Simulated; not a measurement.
# O8Ag6As2, r2SCAN: a self-consistent calculation at fixed positions

Program: an electronic-structure code (development build), plane waves with its own PAW datasets. The cell is a slab in vacuum. It was generated, and needn't be a real material.

## Input

Lengths are in Å, energies in eV and positions fractional. Keys for the starting density, mixing and convergence are left out.

```yaml
crystal:
  lattice:
    - [6.168806, 0.0, 0.0]
    - [-0.18887, 8.784637, 0.0]
    - [0.0, 0.0, 13.987772]
  atoms:
    - { symbol: O, position: [0.375816, 0.65818, 0.209267] }
    - { symbol: O, position: [0.152496, 0.279672, 0.298861] }
    - { symbol: O, position: [0.417287, 0.956836, 0.193116] }
    - { symbol: O, position: [0.178015, 0.303574, 0.084966] }
    - { symbol: O, position: [0.642705, 0.821683, 0.28131] }
    - { symbol: O, position: [0.862327, 0.134392, 0.193156] }
    - { symbol: O, position: [0.645667, 0.826853, 0.096098] }
    - { symbol: O, position: [0.837967, 0.458433, 0.198876] }
    - { symbol: Ag, position: [0.042002, 0.673951, 0.108635] }
    - { symbol: Ag, position: [0.510043, 0.172239, 0.275261] }
    - { symbol: Ag, position: [0.002869, 0.920366, 0.279019] }
    - { symbol: Ag, position: [0.510052, 0.432709, 0.110508] }
    - { symbol: Ag, position: [0.25913, 0.060263, 0.033279] }
    - { symbol: Ag, position: [0.731857, 0.026761, 0.039604] }
    - { symbol: As, position: [0.003308, 0.296315, 0.192903] }
    - { symbol: As, position: [0.4907, 0.806078, 0.188846] }
kpoints:
  mp_grid: { grid: [3, 2, 1], shift: [0.5, 0.0, 0.0] }
magnetization:
  spin_polarized: false
scf:
  occupations: { method: methfessel_paxton, width: 0.0553 }
  lower_state_search: "off"
hamiltonian:
  pseudopotentials: { kind: paw }
  xc: r2scan
basis:
  ecutwfc: 500
```

## Result

- Free energy: -59880.3551 eV per cell, -3742.5222 eV per atom (its zero depends on the PAW datasets)
- Energy extrapolated to zero smearing: -59880.3552 eV per cell
- Valence electrons: 192
- k-points at the start of the run: 4
- Spin: not polarised

Electrons near each atom are the smooth valence density's integral over a sphere (radii in Å: O 0.95, Ag 1.40, As 1.40). The spheres may overlap, only waves up to 11 Å⁻¹ are summed, and the values aren't ionic charges.

| Atom | Electrons |
|---|---|
| O 1 | 6.00 |
| O 2 | 5.63 |
| O 3 | 6.28 |
| O 4 | 5.60 |
| O 5 | 5.85 |
| O 6 | 5.78 |
| O 7 | 5.90 |
| O 8 | 5.62 |
| Ag 9 | 17.72 |
| Ag 10 | 17.79 |
| Ag 11 | 17.74 |
| Ag 12 | 17.79 |
| Ag 13 | 17.79 |
| Ag 14 | 18.00 |
| As 15 | 16.03 |
| As 16 | 19.84 |

Long-wave Fourier components of the smooth valence density, as the integral over the cell of the density times exp(-iG·r), in electrons:

| h k l | d, Å | Re | Im |
|---|---|---|---|
| 0 0 1 | 13.988 | 83.5 | -137 |
| 0 1 0 | 8.785 | 37.4 | -8.76 |
| 0 1 1 | 7.439 | 7.94 | -20.2 |
| 0 1 -1 | 7.439 | 15.4 | 17.2 |
| 0 0 2 | 6.994 | -38.6 | -74.9 |
| 1 0 0 | 6.167 | -7.12 | -2.13 |
| 1 0 1 | 5.643 | -4.96 | 2.03 |
| 1 0 -1 | 5.643 | -5.70 | -6.81 |
| 0 1 2 | 5.472 | 8.21 | 12.2 |
| 0 1 -2 | 5.472 | -5.29 | -14.3 |
| 1 -1 0 | 5.099 | 2.68 | 6.24 |
| 1 1 0 | 4.997 | -10.3 | 5.94 |
| 1 -1 1 | 4.791 | 6.51 | 5.14 |
| 1 -1 -1 | 4.791 | -8.73 | 2.72 |

This state isn't known to be the ground state.
